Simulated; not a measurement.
# Y3Sb3Ni3, r2SCAN: a self-consistent calculation at fixed positions

Program: an electronic-structure code (development build), plane waves with its own PAW datasets. The cell is a slab in vacuum. It was generated, and needn't be a real material.

## Input

Lengths are in Å, energies in eV and positions fractional. Keys for the starting density, mixing and convergence are left out.

```yaml
crystal:
  lattice:
    - [6.279244, 0.0, 0.0]
    - [-0.007344, 4.443762, 0.0]
    - [0.0, 0.0, 21.3987225]
  atoms:
    - { symbol: "Y", position: [0.755196, 0.742775, 0.39784235] }
    - { symbol: "Y", position: [0.241914, 0.249155, 0.49932709] }
    - { symbol: "Y", position: [0.757253, 0.760996, 0.59742706] }
    - { symbol: Sb, position: [0.249484, 0.771971, 0.39721997] }
    - { symbol: Sb, position: [0.758886, 0.245452, 0.49747803] }
    - { symbol: Sb, position: [0.258717, 0.777086, 0.60278003] }
    - { symbol: Ni, position: [0.49181, 0.276424, 0.40555267] }
    - { symbol: Ni, position: [0.983074, 0.753369, 0.49541019] }
    - { symbol: Ni, position: [0.49573, 0.218301, 0.59897721] }
kpoints:
  mp_grid: { grid: [3, 4, 1], shift: [0.5, 0.0, 0.0] }
magnetization:
  spin_polarized: false
scf:
  occupations: { method: fermi_dirac }
  lower_state_search: "off"
hamiltonian:
  pseudopotentials: { kind: paw }
  xc: r2scan
efield:
  axis: 3
  dipole_correction: true
  amplitude: 0.269
basis:
  ecutwfc: 500
```

## Result

- Free energy: -48616.1796 eV per cell, -5401.7977 eV per atom (its zero depends on the PAW datasets)
- Energy extrapolated to zero smearing: -48616.1091 eV per cell
- Valence electrons: 132
- k-points at the start of the run: 7
- Spin: not polarised

Electrons near each atom are the smooth valence density's integral over a sphere (radii in Å: Y 1.40, Sb 1.40, Ni 1.38). The spheres may overlap, only waves up to 11 Å⁻¹ are summed, and the values aren't ionic charges.

| Atom | Electrons |
|---|---|
| Y 1 | 8.96 |
| Y 2 | 9.04 |
| Y 3 | 8.95 |
| Sb 4 | 13.25 |
| Sb 5 | 13.38 |
| Sb 6 | 13.24 |
| Ni 7 | 17.73 |
| Ni 8 | 17.99 |
| Ni 9 | 17.69 |

Long-wave Fourier components of the smooth valence density, as its integral over the cell times exp(-iG·r), in electrons:

| h k l | d, Å | Re | Im |
|---|---|---|---|
| 0 0 1 | 21.399 | -114 | -0.71 |
| 0 0 2 | 10.699 | 68.5 | 1.46 |
| 0 0 3 | 7.133 | -16.1 | -2.35 |
| 1 0 0 | 6.279 | -15.7 | -4.24 |
| 1 0 1 | 6.025 | 9.83 | 0.56 |
| 1 0 -1 | 6.025 | 9.46 | 3.14 |
| 1 0 2 | 5.415 | 5.82 | 5.91 |
| 1 0 -2 | 5.415 | 6.21 | 2.09 |
| 0 0 4 | 5.350 | -22.2 | 3.40 |
| 1 0 3 | 4.713 | -24.8 | -11.9 |
| 1 0 -3 | 4.713 | -24.9 | -8.63 |
| 0 1 0 | 4.444 | 4.96 | 3.44 |
| 0 1 1 | 4.351 | -3.27 | 2.40 |
| 0 1 -1 | 4.351 | -4.80 | -5.50 |

This state isn't known to be the ground state.
